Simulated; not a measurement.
# C4Ag4S4F4, r2SCAN: a self-consistent calculation at fixed positions

Program: an electronic-structure code (development build), plane waves with its own PAW datasets. The cell is a known structure type with other elements put in, at an estimated volume. It was generated, and needn't be a real material.

## Input

Lengths are in Å, energies in eV and positions fractional. Keys for the starting density, mixing and convergence are left out.

```yaml
crystal:
  lattice:
    - [4.483618, 4.083478, 0.0]
    - [4.483618, -4.083478, 0.0]
    - [0.514405, 0.0, -8.359187]
  atoms:
    - { symbol: C, position: [0.562, 0.19, 0.911] }
    - { symbol: C, position: [0.31, 0.938, 0.589] }
    - { symbol: C, position: [0.438, 0.81, 0.089] }
    - { symbol: C, position: [0.69, 0.062, 0.411] }
    - { symbol: Ag, position: [0.749, 0.539, 0.596] }
    - { symbol: Ag, position: [0.961, 0.751, 0.904] }
    - { symbol: Ag, position: [0.251, 0.461, 0.404] }
    - { symbol: Ag, position: [0.039, 0.249, 0.096] }
    - { symbol: S, position: [0.728, 0.294, 0.3] }
    - { symbol: S, position: [0.206, 0.772, 0.2] }
    - { symbol: S, position: [0.272, 0.706, 0.7] }
    - { symbol: S, position: [0.794, 0.228, 0.8] }
    - { symbol: F, position: [0.369, 0.235, 0.953] }
    - { symbol: F, position: [0.265, 0.131, 0.547] }
    - { symbol: F, position: [0.631, 0.765, 0.047] }
    - { symbol: F, position: [0.735, 0.869, 0.453] }
kpoints:
  mp_grid: { grid: [3, 3, 2], shift: [0.0, 0.0, 0.0] }
magnetization:
  spin_polarized: false
scf:
  occupations: { method: fermi_dirac, width: 0.0856 }
  lower_state_search: "off"
hamiltonian:
  pseudopotentials: { kind: paw }
  xc: r2scan
basis:
  ecutwfc: 500
```

## Result

- Free energy: -38260.5412 eV per cell, -2391.2838 eV per atom (its zero depends on the PAW datasets)
- Energy extrapolated to zero smearing: -38260.4801 eV per cell
- Valence electrons: 144
- k-points at the start of the run: 8
- Spin: not polarised

Electrons near each atom are the smooth valence density's integral over a sphere (radii in Å: C 1.06, Ag 1.40, S 1.32, F 0.96). The spheres may overlap, only waves up to 11 Å⁻¹ are summed, and the values aren't ionic charges.

| Atom | Electrons |
|---|---|
| C 1 | 4.90 |
| C 2 | 4.90 |
| C 3 | 4.90 |
| C 4 | 4.90 |
| Ag 5 | 17.94 |
| Ag 6 | 17.94 |
| Ag 7 | 17.94 |
| Ag 8 | 17.94 |
| S 9 | 5.55 |
| S 10 | 5.55 |
| S 11 | 5.55 |
| S 12 | 5.55 |
| F 13 | 6.99 |
| F 14 | 6.99 |
| F 15 | 6.99 |
| F 16 | 6.99 |

Long-wave Fourier components of the smooth valence density, as its integral over the cell times exp(-iG·r), in electrons:

| h k l | d, Å | Re | Im |
|---|---|---|---|
| 0 1 0 | 6.033 | -15.1 | 0.00 |
| 1 0 0 | 6.033 | 15.1 | 0.00 |
| 0 1 1 | 4.991 | 2.61 | 0.00 |
| 1 0 1 | 4.991 | 2.61 | 0.00 |
| 0 1 -1 | 4.799 | 31.4 | 0.00 |
| 1 0 -1 | 4.799 | 31.4 | 0.00 |
| 1 1 0 | 4.475 | -18.0 | 0.00 |
| 0 0 2 | 4.180 | 34.4 | 0.00 |
| 1 -1 0 | 4.083 | 8.17 | 0.00 |
| 1 -1 1 | 3.669 | 35.3 | 0.00 |
| 1 -1 -1 | 3.669 | -35.3 | 0.00 |
| 0 1 2 | 3.504 | -3.30 | 0.00 |
| 1 0 2 | 3.504 | 3.30 | 0.00 |
| 0 1 -2 | 3.371 | 6.47 | 0.00 |

This state isn't known to be the ground state.
